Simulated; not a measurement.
# Mn2Cl4, r2SCAN: a self-consistent calculation at fixed positions

Program: an electronic-structure code (development build), plane waves with its own PAW datasets. The cell is a known structure type with other elements put in, at an estimated volume. It was generated, and needn't be a real material.

## Input

Lengths are in Å, energies in eV and positions fractional. Keys for the starting density, mixing and convergence are left out.

```yaml
crystal:
  lattice:
    - [6.0274723, 0.0, 0.0]
    - [0.0, 6.0274723, 0.0]
    - [0.0, 0.0, 3.96216902]
  atoms:
    - { symbol: Mn, position: [0.0, 0.0, 0.0], spin: 5.0 }
    - { symbol: Mn, position: [0.5, 0.5, 0.5], spin: -5.0 }
    - { symbol: Cl, position: [0.304, 0.304, 0.0] }
    - { symbol: Cl, position: [0.696, 0.696, 0.0] }
    - { symbol: Cl, position: [0.804, 0.196, 0.5] }
    - { symbol: Cl, position: [0.196, 0.804, 0.5] }
kpoints:
  mp_grid: { grid: [3, 3, 5], shift: [0.0, 0.0, 0.5] }
magnetization:
  spin_polarized: true
scf:
  occupations: { method: fermi_dirac }
hamiltonian:
  pseudopotentials: { kind: paw }
  xc: r2scan
basis:
  ecutwfc: 500
```

## Result

- Free energy: -12151.5778 eV per cell, -2025.2630 eV per atom (its zero depends on the PAW datasets)
- Energy extrapolated to zero smearing: -12151.5778 eV per cell
- Valence electrons: 58
- k-points at the start of the run: 12
- Spin: collinear
- Total spin moment of the cell: about 0.0 μB

Electrons near each atom are the smooth valence density's integral over a sphere (radii in Å: Mn 1.40, Cl 1.28). The spheres may overlap, only waves up to 11 Å⁻¹ are summed, and the values aren't ionic charges. The spin moments are the program's own, from other spheres that don't overlap.

| Atom | Electrons | Spin moment, μB |
|---|---|---|
| Mn 1 | 13.70 | 4.50 |
| Mn 2 | 13.70 | -4.50 |
| Cl 3 | 6.25 | -0.02 |
| Cl 4 | 6.25 | -0.02 |
| Cl 5 | 6.25 | 0.02 |
| Cl 6 | 6.25 | 0.02 |

Long-wave Fourier components of the smooth valence density, as its integral over the cell times exp(-iG·r), in electrons:

| h k l | d, Å | Re | Im |
|---|---|---|---|
| 1 1 0 | 4.262 | 26.1 | 0.00 |
| 1 -1 0 | 4.262 | 26.1 | 0.00 |
| 0 1 1 | 3.311 | 16.3 | 0.00 |
| 0 1 -1 | 3.311 | 16.3 | 0.00 |
| 1 0 1 | 3.311 | 16.3 | 0.00 |
| 1 0 -1 | 3.311 | 16.3 | 0.00 |
| 0 2 0 | 3.014 | 9.69 | 0.00 |
| 2 0 0 | 3.014 | 9.69 | 0.00 |
| 1 1 1 | 2.902 | -11.9 | 0.00 |
| 1 1 -1 | 2.902 | -11.9 | 0.00 |
| 1 -1 1 | 2.902 | 11.9 | 0.00 |
| 1 -1 -1 | 2.902 | 11.9 | 0.00 |
| 1 2 0 | 2.696 | 7.04 | 0.00 |
| 1 -2 0 | 2.696 | -7.04 | 0.00 |

This state isn't known to be the ground state.
